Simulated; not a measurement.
# Re4Pb2Pr4, r2SCAN: a self-consistent calculation at fixed positions

Program: an electronic-structure code (development build), plane waves with its own PAW datasets. The cell is a known structure type with other elements put in, then strained and with its atoms displaced. It was generated, and needn't be a real material.

## Input

Lengths are in Å, energies in eV and positions fractional. Keys for the starting density, mixing and convergence are left out.

```yaml
crystal:
  lattice:
    - [8.088126, -0.04109, 0.010387]
    - [-0.04109, 7.88936, -0.049677]
    - [0.005139, -0.024577, 3.928545]
  atoms:
    - { symbol: Re, position: [0.360025, 0.864035, 0.957307] }
    - { symbol: Re, position: [0.118656, 0.371276, 0.040628] }
    - { symbol: Re, position: [0.611217, 0.132647, 0.009078] }
    - { symbol: Re, position: [0.864287, 0.620568, 0.953548] }
    - { symbol: Pb, position: [0.984313, 0.973596, 0.013116] }
    - { symbol: Pb, position: [0.49981, 0.509148, 0.019795] }
    - { symbol: Pr, position: [0.151824, 0.66833, 0.472727] }
    - { symbol: Pr, position: [0.343313, 0.17474, 0.508982] }
    - { symbol: Pr, position: [0.80487, 0.359191, 0.517399] }
    - { symbol: Pr, position: [0.719371, 0.832986, 0.512929] }
kpoints:
  mp_grid: { grid: [3, 3, 5], shift: [0.0, 0.0, 0.0] }
magnetization:
  spin_polarized: false
scf:
  occupations: { method: fermi_dirac }
  lower_state_search: standard
hamiltonian:
  pseudopotentials: { kind: paw }
  xc: r2scan
basis:
  ecutwfc: 500
```

## Result

- Free energy: -95150.7116 eV per cell, -9515.0712 eV per atom (its zero depends on the PAW datasets)
- Energy extrapolated to zero smearing: -95150.2069 eV per cell
- Valence electrons: 140
- k-points at the start of the run: 23
- Spin: not polarised

Electrons near each atom are the smooth valence density's integral over a sphere (radii in Å: Re 1.40, Pb 1.40, Pr 1.40). The spheres may overlap, only waves up to 11 Å⁻¹ are summed, and the values aren't ionic charges.

| Atom | Electrons |
|---|---|
| Re 1 | 13.39 |
| Re 2 | 13.44 |
| Re 3 | 13.50 |
| Re 4 | 13.79 |
| Pb 5 | 12.12 |
| Pb 6 | 12.08 |
| Pr 7 | 10.53 |
| Pr 8 | 10.48 |
| Pr 9 | 10.55 |
| Pr 10 | 10.56 |

Long-wave Fourier components of the smooth valence density, as its integral over the cell times exp(-iG·r), in electrons:

| h k l | d, Å | Re | Im |
|---|---|---|---|
| 1 0 0 | 8.088 | 1.76 | 3.62 |
| 0 1 0 | 7.889 | -3.29 | 3.35 |
| 1 -1 0 | 5.676 | -8.78 | -8.70 |
| 1 1 0 | 5.618 | -10.9 | 5.34 |
| 2 0 0 | 4.044 | -0.66 | 3.73 |
| 0 2 0 | 3.944 | 2.23 | 3.29 |
| 0 0 1 | 3.928 | 29.1 | 1.22 |
| 2 -1 0 | 3.614 | 11.5 | 6.60 |
| 2 1 0 | 3.584 | -11.1 | -0.08 |
| 1 -2 0 | 3.560 | -3.97 | -3.25 |
| 1 0 1 | 3.537 | -4.82 | -2.91 |
| 0 1 -1 | 3.534 | 4.86 | -0.93 |
| 1 2 0 | 3.531 | 7.10 | 10.2 |
| 1 0 -1 | 3.530 | 1.81 | 0.18 |

This state isn't known to be the ground state.
